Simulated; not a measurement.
# NdRbO2, PBE: a self-consistent calculation at fixed positions

Program: an electronic-structure code (development build), plane waves with its own PAW datasets. The cell is strained, with displaced atoms. It was generated, and needn't be a real material.

## Input

Lengths are in Å, energies in eV and positions fractional. Keys for the starting density, mixing and convergence are left out.

```yaml
crystal:
  lattice:
    - [1.829928, 3.189112, 0.003428]
    - [-1.844648, 3.197611, -3.1e-05]
    - [0.011112, -2.125389, 6.572078]
  atoms:
    - { symbol: Nd, position: [0.509716, 0.502081, 0.51575] }
    - { symbol: Rb, position: [0.971678, 0.048787, 0.026469] }
    - { symbol: O, position: [0.205861, 0.164363, 0.659345] }
    - { symbol: O, position: [0.830531, 0.753311, 0.351078] }
kpoints:
  mp_grid: { grid: [6, 6, 3], shift: [0.0, 0.5, 0.0] }
magnetization:
  spin_polarized: false
scf:
  occupations: { method: fermi_dirac }
  lower_state_search: "off"
hamiltonian:
  pseudopotentials: { kind: paw }
  xc: pbe
basis:
  ecutwfc: 420
```

## Result

- Free energy: -11736.5027 eV per cell, -2934.1257 eV per atom (its zero depends on the PAW datasets)
- Energy extrapolated to zero smearing: -11736.2199 eV per cell
- Valence electrons: 35
- k-points at the start of the run: 54
- Spin: not polarised

Electrons near each atom are the smooth valence density's integral over a sphere (radii in Å: Nd 1.40, Rb 1.40, O 0.95). The spheres may overlap, only waves up to 11 Å⁻¹ are summed, and the values aren't ionic charges.

| Atom | Electrons |
|---|---|
| Nd 1 | 11.74 |
| Rb 2 | 7.49 |
| O 3 | 5.66 |
| O 4 | 5.63 |

Long-wave Fourier components of the smooth valence density, as its integral over the cell times exp(-iG·r), in electrons:

| h k l | d, Å | Re | Im |
|---|---|---|---|
| 0 0 1 | 6.573 | -10.9 | 0.13 |
| 0 0 2 | 3.287 | 8.06 | -2.72 |
| 1 1 -1 | 3.152 | -3.19 | -0.13 |
| 0 1 0 | 3.150 | -0.21 | -0.58 |
| 1 0 0 | 3.139 | 1.01 | 0.81 |
| 1 1 0 | 3.039 | 3.70 | -2.08 |
| 0 1 -1 | 3.037 | 2.47 | -2.54 |
| 1 0 -1 | 3.023 | 1.64 | 2.40 |
| 1 1 -2 | 2.679 | 16.2 | 2.94 |
| 0 1 1 | 2.678 | 14.1 | -1.02 |
| 1 0 1 | 2.674 | 13.7 | -1.54 |
| 1 1 1 | 2.483 | 5.41 | 0.81 |
| 0 1 -2 | 2.482 | 4.03 | 1.12 |
| 1 0 -2 | 2.472 | 3.34 | 0.54 |

This state isn't known to be the ground state.
